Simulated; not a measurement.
# YbSi2P2, r2SCAN0: a self-consistent calculation at fixed positions

Program: an electronic-structure code (development build), plane waves with its own PAW datasets. The cell is a known structure type with other elements put in, then strained and with its atoms displaced. It was generated, and needn't be a real material.

## Input

Lengths are in Å, energies in eV and positions fractional. Keys for the starting density, mixing and convergence are left out.

```yaml
crystal:
  lattice:
    - [-0.000262, 4.172371, -0.000285]
    - [4.195531, -0.000262, -0.003429]
    - [2.101635, 2.086387, -4.877322]
  atoms:
    - { symbol: Yb, position: [0.004512, 0.060926, 0.956678] }
    - { symbol: Si, position: [0.362026, 0.285461, 0.277684] }
    - { symbol: Si, position: [0.617473, 0.57037, 0.770426] }
    - { symbol: P, position: [0.811776, 0.247606, 0.481275] }
    - { symbol: P, position: [0.281793, 0.760186, 0.50633] }
kpoints:
  mp_grid: { grid: [3, 3, 2], shift: [0, 0, 0] }
magnetization:
  spin_polarized: false
scf:
  occupations: { method: methfessel_paxton, width: 0.1486 }
hamiltonian:
  pseudopotentials: { kind: paw }
  xc: r2scan0
basis:
  ecutwfc: 500
```

## Result

The hybrid ran on the mesh above. Its free energy and density were then corrected to a 5×5×4 mesh, by adding the change that an r2SCAN run showed between the two meshes.

- Free energy: -16594.6678 eV per cell, -3318.9336 eV per atom (its zero depends on the PAW datasets)
- Valence electrons: 42
- k-points at the start of the run: 10
- Spin: not polarised

Electrons near each atom are the smooth valence density's integral over a sphere (radii in Å: Yb 1.40, Si 1.40, P 1.39). The spheres may overlap, only waves up to 11 Å⁻¹ are summed, and the values aren't ionic charges.

| Atom | Electrons |
|---|---|
| Yb 1 | 22.18 |
| Si 2 | 3.99 |
| Si 3 | 3.55 |
| P 4 | 4.82 |
| P 5 | 4.90 |

Long-wave Fourier components of the smooth valence density, as its integral over the cell times exp(-iG·r), in electrons:

| h k l | d, Å | Re | Im |
|---|---|---|---|
| 0 0 1 | 4.875 | 12.7 | 5.22 |
| 0 1 1 | 3.856 | 15.2 | -2.93 |
| 0 1 0 | 3.852 | 15.5 | -8.05 |
| 1 0 1 | 3.836 | 15.4 | 4.80 |
| 1 0 0 | 3.836 | 16.6 | -0.85 |
| 1 -1 0 | 2.959 | 13.9 | 5.84 |
| 1 1 1 | 2.958 | 14.8 | -0.51 |
| 0 1 2 | 2.571 | 16.0 | 2.52 |
| 0 1 -1 | 2.567 | 12.7 | -8.57 |
| 1 0 2 | 2.564 | 13.6 | 7.15 |
| 1 0 -1 | 2.564 | 14.7 | -4.06 |
| 1 -1 -1 | 2.530 | 16.9 | 0.56 |
| 1 1 2 | 2.530 | 16.9 | 1.39 |
| 1 -1 1 | 2.528 | 14.0 | 8.19 |

This state isn't known to be the ground state.
